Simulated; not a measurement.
# O4Ni2Na2, a composed functional: a self-consistent calculation at fixed positions

Program: an electronic-structure code (development build), plane waves with its own PAW datasets. The cell is a slab in vacuum. It was generated, and needn't be a real material.

## Input

Lengths are in Å, energies in eV and positions fractional. Keys for the starting density, mixing and convergence are left out.

```yaml
crystal:
  lattice:
    - [3.050878, 0.0, 0.0]
    - [-1.384975, -2.55259, 0.0]
    - [0.0, 0.0, 17.928501]
  atoms:
    - { symbol: O, position: [0.541689, 0.577904, 0.249267] }
    - { symbol: O, position: [0.245046, 0.912503, 0.543374] }
    - { symbol: O, position: [0.13459, 0.887047, 0.13074] }
    - { symbol: O, position: [0.855984, 0.242119, 0.422415] }
    - { symbol: Ni, position: [0.813633, 0.260285, 0.186743] }
    - { symbol: Ni, position: [0.522982, 0.589001, 0.483478] }
    - { symbol: Na, position: [0.448263, 0.548481, 0.045623] }
    - { symbol: Na, position: [0.185515, 0.90201, 0.337663] }
kpoints:
  mp_grid: { grid: [7, 7, 1], shift: [0.5, 0.0, 0.0] }
magnetization:
  spin_polarized: false
scf:
  occupations: { method: fermi_dirac }
  lower_state_search: "off"
hamiltonian:
  pseudopotentials: { kind: paw }
  xc: { exchange: { rpbe: 0.41, slater: 0.59 }, correlation: pbesol }
basis:
  ecutwfc: 420
```

## Result

- Free energy: -16748.0228 eV per cell, -2093.5029 eV per atom (its zero depends on the PAW datasets)
- Energy extrapolated to zero smearing: -16747.9120 eV per cell
- Valence electrons: 78
- k-points at the start of the run: 25
- Spin: not polarised

Electrons near each atom are the smooth valence density's integral over a sphere (radii in Å: O 0.95, Ni 1.38, Na 1.40). The spheres may overlap, only waves up to 11 Å⁻¹ are summed, and the values aren't ionic charges.

| Atom | Electrons |
|---|---|
| O 1 | 5.56 |
| O 2 | 5.42 |
| O 3 | 5.61 |
| O 4 | 5.56 |
| Ni 5 | 18.15 |
| Ni 6 | 17.96 |
| Na 7 | 8.49 |
| Na 8 | 8.62 |

Long-wave Fourier components of the smooth valence density, as its integral over the cell times exp(-iG·r), in electrons:

| h k l | d, Å | Re | Im |
|---|---|---|---|
| 0 0 1 | 17.928 | -13.9 | -39.8 |
| 0 0 2 | 8.964 | 10.0 | -9.94 |
| 0 0 3 | 5.976 | -26.5 | -5.18 |
| 0 0 4 | 4.482 | 12.8 | 9.79 |
| 0 0 5 | 3.586 | -1.04 | -1.15 |
| 0 0 6 | 2.988 | 18.0 | -8.18 |
| 1 0 0 | 2.682 | -9.65 | 2.85 |
| 1 0 1 | 2.652 | 13.5 | -0.15 |
| 1 0 -1 | 2.652 | 0.00 | 5.61 |
| 1 0 2 | 2.569 | -12.0 | -8.94 |
| 1 0 -2 | 2.569 | -20.6 | -6.52 |
| 0 0 7 | 2.561 | -12.0 | -19.4 |
| 1 -1 0 | 2.555 | 2.33 | 2.79 |
| 0 1 0 | 2.553 | -9.10 | 2.14 |

This state isn't known to be the ground state.
